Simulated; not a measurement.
# N2Zn2Li2, r2SCANh: a self-consistent calculation at fixed positions

Program: an electronic-structure code (development build), plane waves with its own PAW datasets. The cell is strained, with displaced atoms. It was generated, and needn't be a real material.

## Input

Lengths are in Å, energies in eV and positions fractional. Keys for the starting density, mixing and convergence are left out.

```yaml
crystal:
  lattice:
    - [-2.16688, 4.890451, 2.271434]
    - [2.355685, 0.035472, 2.389295]
    - [2.368848, 2.535055, 0.02231]
  atoms:
    - { symbol: "N", position: [0.998613, 0.990527, 0.00606] }
    - { symbol: "N", position: [0.494859, 0.504949, 0.022033] }
    - { symbol: Zn, position: [0.376573, 0.11615, 0.76513] }
    - { symbol: Zn, position: [0.875725, 0.636645, 0.772902] }
    - { symbol: Li, position: [0.126429, 0.372692, 0.256726] }
    - { symbol: Li, position: [0.622978, 0.877395, 0.259499] }
kpoints:
  mp_grid: { grid: [2, 4, 5], shift: [0, 0, 0] }
magnetization:
  spin_polarized: false
scf:
  occupations: { method: fermi_dirac }
hamiltonian:
  pseudopotentials: { kind: paw }
  xc: r2scanh
basis:
  ecutwfc: 500
```

## Result

The hybrid ran on the mesh above. Its free energy and density were then corrected to a 4×6×6 mesh, by adding the change that an r2SCAN run showed between the two meshes.

- Free energy: -7831.7769 eV per cell, -1305.2962 eV per atom (its zero depends on the PAW datasets)
- Valence electrons: 40
- k-points at the start of the run: 22
- Spin: not polarised

Electrons near each atom are the smooth valence density's integral over a sphere (radii in Å: N 1.02, Zn 1.40, Li 1.40). The spheres may overlap, only waves up to 11 Å⁻¹ are summed, and the values aren't ionic charges.

| Atom | Electrons |
|---|---|
| N 1 | 4.96 |
| N 2 | 4.96 |
| Zn 3 | 11.93 |
| Zn 4 | 11.90 |
| Li 5 | 4.02 |
| Li 6 | 3.98 |

Long-wave Fourier components of the smooth valence density, as the integral over the cell of the density times exp(-iG·r), in electrons:

| h k l | d, Å | Re | Im |
|---|---|---|---|
| 1 0 0 | 5.318 | -0.07 | -0.11 |
| 1 0 1 | 2.997 | 0.30 | 0.50 |
| 0 1 0 | 2.870 | 0.79 | 1.01 |
| 0 1 1 | 2.867 | -0.90 | 1.75 |
| 1 1 1 | 2.806 | 4.65 | -12.8 |
| 0 0 1 | 2.766 | 8.31 | 11.8 |
| 1 -1 0 | 2.751 | 6.57 | -12.4 |
| 2 0 0 | 2.659 | 6.53 | 12.5 |
| 2 0 1 | 2.479 | -12.6 | 1.92 |
| 1 1 0 | 2.347 | -12.5 | 0.43 |
| 1 -1 -1 | 2.312 | -12.4 | -1.41 |
| 2 1 1 | 2.219 | -0.92 | -0.34 |
| 2 -1 0 | 2.164 | 0.77 | 0.27 |
| 1 0 -1 | 2.128 | 0.30 | -0.04 |

This state isn't known to be the ground state.
